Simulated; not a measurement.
# P4Pb, PBE: a self-consistent calculation at fixed positions

Program: an electronic-structure code (development build), plane waves with its own PAW datasets. The cell is a known structure type with other elements put in, then strained and with its atoms displaced. It was generated, and needn't be a real material.

## Input

Lengths are in Å, energies in eV and positions fractional. Keys for the starting density, mixing and convergence are left out.

```yaml
crystal:
  lattice:
    - [-0.032803, 4.661245, 0.078147]
    - [4.677885, -0.032803, 0.041581]
    - [2.283232, 2.240343, -4.503213]
  atoms:
    - { symbol: P, position: [0.251254, 0.242326, 0.508369] }
    - { symbol: P, position: [0.763071, 0.748721, 0.492274] }
    - { symbol: P, position: [0.493634, 0.007975, 0.999636] }
    - { symbol: P, position: [0.006717, 0.515582, 0.993019] }
    - { symbol: Pb, position: [0.00137, 0.99209, 0.012347] }
kpoints:
  mp_grid: { grid: [4, 4, 4], shift: [0.0, 0.5, 0.0] }
magnetization:
  spin_polarized: false
scf:
  occupations: { method: fermi_dirac }
  lower_state_search: "off"
hamiltonian:
  pseudopotentials: { kind: paw }
  xc: pbe
basis:
  ecutwfc: 420
```

## Result

- Free energy: -14917.3318 eV per cell, -2983.4664 eV per atom (its zero depends on the PAW datasets)
- Energy extrapolated to zero smearing: -14917.2652 eV per cell
- Valence electrons: 34
- k-points at the start of the run: 32
- Spin: not polarised

Electrons near each atom are the smooth valence density's integral over a sphere (radii in Å: P 1.39, Pb 1.40). The spheres may overlap, only waves up to 11 Å⁻¹ are summed, and the values aren't ionic charges.

| Atom | Electrons |
|---|---|
| P 1 | 4.19 |
| P 2 | 4.34 |
| P 3 | 4.57 |
| P 4 | 4.55 |
| Pb 5 | 13.11 |

Long-wave Fourier components of the smooth valence density, as its integral over the cell times exp(-iG·r), in electrons:

| h k l | d, Å | Re | Im |
|---|---|---|---|
| 0 0 1 | 4.561 | 10.3 | -0.64 |
| 1 0 0 | 4.206 | 9.95 | -0.33 |
| 0 1 0 | 4.192 | 9.85 | 0.64 |
| 0 1 1 | 4.132 | 9.81 | -0.25 |
| 1 0 1 | 4.095 | 9.63 | -0.96 |
| 1 -1 0 | 3.325 | 8.07 | -1.09 |
| 1 1 1 | 3.277 | 7.98 | -0.16 |
| 1 1 0 | 2.708 | 1.47 | 0.52 |
| 1 -1 -1 | 2.701 | 1.48 | 0.17 |
| 1 -1 1 | 2.673 | 1.51 | -0.96 |
| 1 1 2 | 2.617 | 1.63 | -0.61 |
| 1 0 -1 | 2.586 | 5.99 | 0.28 |
| 0 1 -1 | 2.570 | 5.96 | 0.89 |
| 0 1 2 | 2.529 | 5.81 | -0.67 |

This state isn't known to be the ground state.
